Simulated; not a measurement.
# GdSn3, PBE: a self-consistent calculation at fixed positions

Program: an electronic-structure code (development build), plane waves with its own PAW datasets. The cell is a known structure type with other elements put in, then strained and with its atoms displaced. It was generated, and needn't be a real material.

## Input

Lengths are in Å, energies in eV and positions fractional. Keys for the starting density, mixing and convergence are left out.

```yaml
crystal:
  lattice:
    - [4.770066, 0.011372, -0.00724]
    - [0.011372, 4.786831, 0.029682]
    - [-0.00724, 0.029682, 4.872106]
  atoms:
    - { symbol: Gd, position: [0.964734, 0.059814, 0.005571] }
    - { symbol: Sn, position: [0.983379, 0.491371, 0.496544] }
    - { symbol: Sn, position: [0.515265, 0.952159, 0.486421] }
    - { symbol: Sn, position: [0.485049, 0.557508, 0.018279] }
kpoints:
  mp_grid: { grid: [4, 4, 4], shift: [0.5, 0.0, 0.0] }
magnetization:
  spin_polarized: false
scf:
  occupations: { method: cold, width: 0.0158 }
  lower_state_search: "off"
hamiltonian:
  pseudopotentials: { kind: paw }
  xc: pbe
basis:
  ecutwfc: 420
```

## Result

- Free energy: -27399.3151 eV per cell, -6849.8288 eV per atom (its zero depends on the PAW datasets)
- Energy extrapolated to zero smearing: -27399.3151 eV per cell
- Valence electrons: 60
- k-points at the start of the run: 32
- Spin: not polarised

Electrons near each atom are the smooth valence density's integral over a sphere (radii in Å: Gd 1.40, Sn 1.40). The spheres may overlap, only waves up to 11 Å⁻¹ are summed, and the values aren't ionic charges.

| Atom | Electrons |
|---|---|
| Gd 1 | 15.85 |
| Sn 2 | 12.19 |
| Sn 3 | 12.21 |
| Sn 4 | 12.21 |

Long-wave Fourier components of the smooth valence density, as its integral over the cell times exp(-iG·r), in electrons:

| h k l | d, Å | Re | Im |
|---|---|---|---|
| 0 0 1 | 4.872 | 3.10 | -2.95 |
| 0 1 0 | 4.787 | 2.34 | 1.33 |
| 1 0 0 | 4.770 | 2.80 | 4.27 |
| 0 1 1 | 3.436 | 3.22 | -3.24 |
| 1 0 -1 | 3.413 | 2.25 | -1.27 |
| 1 0 1 | 3.403 | 2.44 | 1.12 |
| 0 1 -1 | 3.393 | 2.34 | -3.29 |
| 1 1 0 | 3.387 | 2.38 | -7.37 |
| 1 -1 0 | 3.371 | 0.31 | 13.4 |
| 1 1 1 | 2.789 | 31.5 | -1.15 |
| 1 -1 -1 | 2.786 | 28.6 | 6.63 |
| 1 1 -1 | 2.772 | 32.2 | -0.38 |
| 1 -1 1 | 2.758 | 30.0 | 5.96 |
| 0 0 2 | 2.436 | 28.1 | -0.73 |

This state isn't known to be the ground state.
